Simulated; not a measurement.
# BaMg4Si3, PBE: a self-consistent calculation at fixed positions

Program: an electronic-structure code (development build), plane waves with its own PAW datasets. The cell is strained, with displaced atoms. It was generated, and needn't be a real material.

## Input

Lengths are in Å, energies in eV and positions fractional. Keys for the starting density, mixing and convergence are left out.

```yaml
crystal:
  lattice:
    - [4.695674, 5.1e-05, 0.00067]
    - [5.1e-05, 4.697508, -0.000136]
    - [0.001252, -0.000255, 8.775992]
  atoms:
    - { symbol: Ba, position: [0.001003, 0.989099, 0.005669] }
    - { symbol: Mg, position: [0.99843, 0.506533, 0.322625] }
    - { symbol: Mg, position: [0.50767, 0.00685, 0.318848] }
    - { symbol: Mg, position: [0.999515, 0.496404, 0.682842] }
    - { symbol: Mg, position: [0.507763, 0.009468, 0.684071] }
    - { symbol: Si, position: [0.995021, 0.997372, 0.504069] }
    - { symbol: Si, position: [0.512582, 0.502447, 0.144717] }
    - { symbol: Si, position: [0.48897, 0.500578, 0.859573] }
kpoints:
  mp_grid: { grid: [4, 4, 2], shift: [0.5, 0.5, 0.0] }
magnetization:
  spin_polarized: false
scf:
  occupations: { method: fermi_dirac }
  lower_state_search: "off"
hamiltonian:
  pseudopotentials: { kind: paw }
  xc: pbe
basis:
  ecutwfc: 420
```

## Result

- Free energy: -15554.4729 eV per cell, -1944.3091 eV per atom (its zero depends on the PAW datasets)
- Energy extrapolated to zero smearing: -15554.4628 eV per cell
- Valence electrons: 62
- k-points at the start of the run: 16
- Spin: not polarised

Electrons near each atom are the smooth valence density's integral over a sphere (radii in Å: Ba 1.40, Mg 1.40, Si 1.40). The spheres may overlap, only waves up to 11 Å⁻¹ are summed, and the values aren't ionic charges.

| Atom | Electrons |
|---|---|
| Ba 1 | 7.38 |
| Mg 2 | 8.89 |
| Mg 3 | 8.89 |
| Mg 4 | 8.89 |
| Mg 5 | 8.89 |
| Si 6 | 3.21 |
| Si 7 | 3.22 |
| Si 8 | 3.21 |

Long-wave Fourier components of the smooth valence density, as the integral over the cell of the density times exp(-iG·r), in electrons:

| h k l | d, Å | Re | Im |
|---|---|---|---|
| 0 0 1 | 8.776 | -6.28 | -0.07 |
| 0 1 0 | 4.697 | 3.62 | -0.19 |
| 1 0 0 | 4.696 | 3.68 | 0.99 |
| 0 0 2 | 4.388 | -14.4 | 0.06 |
| 0 1 -1 | 4.142 | 0.17 | 0.80 |
| 0 1 1 | 4.141 | 1.40 | 0.46 |
| 1 0 1 | 4.141 | 0.63 | -0.51 |
| 1 0 -1 | 4.140 | 0.05 | -0.42 |
| 1 1 0 | 3.321 | -21.2 | 1.80 |
| 1 -1 0 | 3.321 | -21.3 | -0.53 |
| 0 1 -2 | 3.207 | 5.89 | 1.20 |
| 0 1 2 | 3.207 | 5.09 | 0.21 |
| 1 0 2 | 3.207 | 6.34 | -0.73 |
| 1 0 -2 | 3.206 | 6.01 | -0.30 |

This state isn't known to be the ground state.
